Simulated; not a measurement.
# Os2BaP2, a composed functional: a self-consistent calculation at fixed positions

Program: an electronic-structure code (development build), plane waves with its own PAW datasets. The cell is a known structure type with other elements put in, at an estimated volume. It was generated, and needn't be a real material.

## Input

Lengths are in Å, energies in eV and positions fractional. Keys for the starting density, mixing and convergence are left out.

```yaml
crystal:
  lattice:
    - [0.0, 3.85884961, 0.0]
    - [3.85884961, 0.0, 0.0]
    - [1.92942431, 1.92942431, -6.25153647]
  atoms:
    - { symbol: Os, position: [0.75, 0.25, 0.5] }
    - { symbol: Os, position: [0.25, 0.75, 0.5] }
    - { symbol: Ba, position: [0.0, 0.0, 0.0] }
    - { symbol: P, position: [0.3456, 0.3456, 0.3088] }
    - { symbol: P, position: [0.6544, 0.6544, 0.6912] }
kpoints:
  mp_grid: { grid: [5, 5, 3], shift: [0.5, 0.5, 0.0] }
magnetization:
  spin_polarized: false
scf:
  occupations: { method: fermi_dirac }
  lower_state_search: "off"
hamiltonian:
  pseudopotentials: { kind: paw }
  xc:
    exchange: { pbe: { weight: 1.0, kappa: 1.129, mu: 0.1167 } }
    correlation: pbesol
basis:
  ecutwfc: 420
```

## Result

- Free energy: -29824.0360 eV per cell, -5964.8072 eV per atom (its zero depends on the PAW datasets)
- Energy extrapolated to zero smearing: -29823.9890 eV per cell
- Valence electrons: 52
- k-points at the start of the run: 24
- Spin: not polarised

Electrons near each atom are the smooth valence density's integral over a sphere (radii in Å: Os 1.40, Ba 1.40, P 1.39). The spheres may overlap, only waves up to 11 Å⁻¹ are summed, and the values aren't ionic charges.

| Atom | Electrons |
|---|---|
| Os 1 | 15.56 |
| Os 2 | 15.56 |
| Ba 3 | 7.41 |
| P 4 | 5.62 |
| P 5 | 5.62 |

Long-wave Fourier components of the smooth valence density, as its integral over the cell times exp(-iG·r), in electrons:

| h k l | d, Å | Re | Im |
|---|---|---|---|
| 0 0 1 | 6.252 | -23.2 | 0.00 |
| 0 1 0 | 3.687 | 1.79 | 0.00 |
| 0 1 1 | 3.687 | 1.79 | 0.00 |
| 1 0 0 | 3.687 | 1.79 | 0.00 |
| 1 0 1 | 3.687 | 1.79 | 0.00 |
| 0 0 2 | 3.126 | 19.6 | 0.00 |
| 0 1 -1 | 2.832 | 6.00 | 0.00 |
| 1 0 -1 | 2.832 | 6.00 | 0.00 |
| 0 1 2 | 2.832 | 6.00 | 0.00 |
| 1 0 2 | 2.832 | 6.00 | 0.00 |
| 1 1 1 | 2.729 | -10.7 | 0.00 |
| 1 -1 0 | 2.729 | -10.7 | 0.00 |
| 1 -1 1 | 2.501 | 16.2 | 0.00 |
| 1 -1 -1 | 2.501 | 16.2 | 0.00 |

This state isn't known to be the ground state.
